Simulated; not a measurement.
# La2Se4Mo2O2, r2SCAN: a self-consistent calculation at fixed positions

Program: an electronic-structure code (development build), plane waves with its own PAW datasets. The cell is a known structure type with other elements put in, then strained and with its atoms displaced. It was generated, and needn't be a real material.

## Input

Lengths are in Å, energies in eV and positions fractional. Keys for the starting density, mixing and convergence are left out.

```yaml
crystal:
  lattice:
    - [-0.110273, 4.005454, 0.116756]
    - [5.941711, -2.168914, -0.128972]
    - [0.130077, -0.254289, -8.230243]
  atoms:
    - { symbol: La, position: [0.227833, 0.465262, 0.809909] }
    - { symbol: La, position: [0.736727, 0.551888, 0.188114] }
    - { symbol: Se, position: [0.956291, 0.905347, 0.80669] }
    - { symbol: Se, position: [0.054424, 0.08811, 0.197017] }
    - { symbol: Se, position: [0.654873, 0.28106, 0.531084] }
    - { symbol: Se, position: [0.359347, 0.719385, 0.467441] }
    - { symbol: Mo, position: [0.514625, 0.019095, 0.991359] }
    - { symbol: Mo, position: [0.977505, 0.984603, 0.5032] }
    - { symbol: O, position: [0.660071, 0.318744, 0.94316] }
    - { symbol: O, position: [0.32211, 0.663524, 0.064228] }
kpoints:
  mp_grid: { grid: [5, 3, 3], shift: [0.0, 0.0, 0.0] }
magnetization:
  spin_polarized: false
scf:
  occupations: { method: fermi_dirac, width: 0.1464 }
  lower_state_search: "off"
hamiltonian:
  pseudopotentials: { kind: paw }
  xc: r2scan
basis:
  ecutwfc: 500
```

## Result

- Free energy: -45525.7285 eV per cell, -4552.5728 eV per atom (its zero depends on the PAW datasets)
- Energy extrapolated to zero smearing: -45525.4145 eV per cell
- Valence electrons: 126
- k-points at the start of the run: 23
- Spin: not polarised

Electrons near each atom are the smooth valence density's integral over a sphere (radii in Å: La 1.40, Se 1.40, Mo 1.40, O 0.95). The spheres may overlap, only waves up to 11 Å⁻¹ are summed, and the values aren't ionic charges.

| Atom | Electrons |
|---|---|
| La 1 | 8.21 |
| La 2 | 8.27 |
| Se 3 | 15.30 |
| Se 4 | 15.24 |
| Se 5 | 15.15 |
| Se 6 | 15.23 |
| Mo 7 | 13.05 |
| Mo 8 | 12.61 |
| O 9 | 5.87 |
| O 10 | 5.78 |

Long-wave Fourier components of the smooth valence density, as its integral over the cell times exp(-iG·r), in electrons:

| h k l | d, Å | Re | Im |
|---|---|---|---|
| 0 0 1 | 8.217 | -1.81 | 0.45 |
| 0 1 0 | 5.878 | 21.1 | 0.81 |
| 0 1 1 | 4.839 | 1.58 | -1.44 |
| 0 1 -1 | 4.725 | 4.60 | -2.52 |
| 0 0 2 | 4.109 | 22.4 | 0.81 |
| 1 -1 0 | 3.847 | 4.51 | 0.06 |
| 1 0 0 | 3.722 | 4.10 | 1.80 |
| 1 -1 -1 | 3.575 | -1.64 | 0.49 |
| 1 0 -1 | 3.451 | 4.64 | -2.46 |
| 0 1 2 | 3.408 | -8.33 | 0.08 |
| 1 -1 1 | 3.400 | 5.65 | -3.82 |
| 1 0 1 | 3.332 | -4.72 | -0.43 |
| 0 1 -2 | 3.328 | 10.1 | -2.37 |
| 0 2 0 | 2.939 | 5.33 | -1.23 |

This state isn't known to be the ground state.
